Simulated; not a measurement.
# O2LiCr, HSE06: a self-consistent calculation at fixed positions

Program: an electronic-structure code (development build), plane waves with its own PAW datasets. The cell is strained, with displaced atoms. It was generated, and needn't be a real material.

## Input

Lengths are in Å, energies in eV and positions fractional. Keys for the starting density, mixing and convergence are left out.

```yaml
crystal:
  lattice:
    - [2.873144, -0.022852, 0.011205]
    - [-1.456362, 2.506858, 0.059062]
    - [0.031774, -1.539804, 4.775465]
  atoms:
    - { symbol: O, position: [0.217533, 0.494856, 0.763332] }
    - { symbol: O, position: [0.726774, 0.399306, 0.282996] }
    - { symbol: Li, position: [0.935973, 0.985453, 0.964378] }
    - { symbol: Cr, position: [0.449502, 0.837054, 0.464531], spin: 3.0 }
kpoints:
  mp_grid: { grid: [7, 7, 4], shift: [0, 0, 0] }
magnetization:
  spin_polarized: true
scf:
  occupations: { method: fermi_dirac }
hamiltonian:
  pseudopotentials: { kind: paw }
  xc: hse06
basis:
  ecutwfc: 420
```

## Result

- Free energy: -4718.8932 eV per cell, -1179.7233 eV per atom (its zero depends on the PAW datasets)
- Energy extrapolated to zero smearing: -4718.8932 eV per cell
- Valence electrons: 29
- k-points at the start of the run: 99
- Spin: collinear
- Total spin moment of the cell: about 3.0 μB

Electrons near each atom are the smooth valence density's integral over a sphere (radii in Å: O 0.95, Li 1.40, Cr 1.40). The spheres may overlap, only waves up to 11 Å⁻¹ are summed, and the values aren't ionic charges. The spin moments are the program's own, from other spheres that don't overlap.

| Atom | Electrons | Spin moment, μB |
|---|---|---|
| O 1 | 5.75 | 0.05 |
| O 2 | 5.90 | 0.04 |
| Li 3 | 3.97 | 0.00 |
| Cr 4 | 14.37 | 2.33 |

Long-wave Fourier components of the smooth valence density, as the integral over the cell of the density times exp(-iG·r), in electrons:

| h k l | d, Å | Re | Im |
|---|---|---|---|
| 0 0 1 | 4.814 | -9.60 | -1.82 |
| 1 -1 0 | 2.478 | -7.07 | 6.19 |
| 1 0 0 | 2.450 | -5.86 | -1.77 |
| 0 1 -1 | 2.435 | -1.43 | -4.71 |
| 0 0 2 | 2.407 | 1.39 | 6.38 |
| 0 1 0 | 2.395 | -1.14 | 4.53 |
| 1 -1 1 | 2.354 | 1.74 | -0.69 |
| 1 0 -1 | 2.315 | 2.30 | -1.30 |
| 1 -1 -1 | 2.077 | 11.9 | -5.52 |
| 1 0 1 | 2.071 | 13.5 | 4.64 |
| 0 1 -2 | 2.003 | 11.4 | 6.32 |
| 0 1 1 | 1.937 | -1.97 | -5.89 |
| 1 -1 2 | 1.876 | -2.72 | 1.59 |
| 1 0 -2 | 1.848 | -4.12 | 0.93 |

This state isn't known to be the ground state. A hybrid can settle in a wrong state on a partly filled d or f shell, so these values are doubtful.
